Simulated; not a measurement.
# K2C2F4, PBE: a self-consistent calculation at fixed positions

Program: an electronic-structure code (development build), plane waves with its own PAW datasets. The cell is a known structure type with other elements put in, at an estimated volume, with no exact symmetry. It was generated, and needn't be a real material.

## Input

Lengths are in Å, energies in eV and positions fractional. Keys for the starting density, mixing and convergence are left out.

```yaml
crystal:
  lattice:
    - [-2.90107537, 2.91840552, 3.57531822]
    - [2.66915028, -2.86654433, 3.33903737]
    - [3.05456132, 3.02002928, -3.53213827]
  atoms:
    - { symbol: K, position: [0.264474, 0.270887, 0.020439] }
    - { symbol: K, position: [0.747225, 0.755414, 0.00893] }
    - { symbol: C, position: [0.47947, 0.976511, 0.479542] }
    - { symbol: C, position: [0.991079, 0.487565, 0.48165] }
    - { symbol: F, position: [0.645218, 0.148767, 0.795159] }
    - { symbol: F, position: [0.156502, 0.366699, 0.511145] }
    - { symbol: F, position: [0.36508, 0.856911, 0.204595] }
    - { symbol: F, position: [0.854502, 0.639857, 0.483437] }
kpoints:
  mp_grid: { grid: [4, 4, 4], shift: [0.0, 0.0, 0.5] }
magnetization:
  spin_polarized: false
scf:
  occupations: { method: fermi_dirac }
  lower_state_search: "off"
hamiltonian:
  pseudopotentials: { kind: paw }
  xc: pbe
basis:
  ecutwfc: 420
```

## Result

- Free energy: -6791.4512 eV per cell, -848.9314 eV per atom (its zero depends on the PAW datasets)
- Energy extrapolated to zero smearing: -6791.3278 eV per cell
- Valence electrons: 54
- k-points at the start of the run: 32
- Spin: not polarised

Electrons near each atom are the smooth valence density's integral over a sphere (radii in Å: K 1.40, C 1.06, F 0.96). The spheres may overlap, only waves up to 11 Å⁻¹ are summed, and the values aren't ionic charges.

| Atom | Electrons |
|---|---|
| K 1 | 7.87 |
| K 2 | 7.88 |
| C 3 | 5.62 |
| C 4 | 6.59 |
| F 5 | 6.86 |
| F 6 | 7.07 |
| F 7 | 7.07 |
| F 8 | 7.08 |

Long-wave Fourier components of the smooth valence density, as its integral over the cell times exp(-iG·r), in electrons:

| h k l | d, Å | Re | Im |
|---|---|---|---|
| 1 0 -1 | 4.553 | -1.22 | 0.52 |
| 1 0 0 | 4.538 | -1.47 | -0.07 |
| 0 1 -1 | 4.460 | -0.35 | -0.44 |
| 0 1 0 | 4.259 | -1.10 | 0.16 |
| 0 0 1 | 4.227 | -1.90 | -2.16 |
| 1 -1 0 | 4.007 | -2.64 | 0.87 |
| 1 1 -1 | 3.451 | 16.1 | -0.35 |
| 1 -1 1 | 2.966 | 8.27 | 0.10 |
| 1 -1 -1 | 2.854 | 8.67 | 0.69 |
| 1 1 -2 | 2.724 | -19.4 | -0.02 |
| 2 0 -1 | 2.695 | -20.3 | -0.22 |
| 1 1 0 | 2.625 | -19.6 | 0.43 |
| 0 2 -1 | 2.541 | -19.2 | 0.21 |
| 0 1 -2 | 2.521 | -13.6 | 0.73 |

This state isn't known to be the ground state.
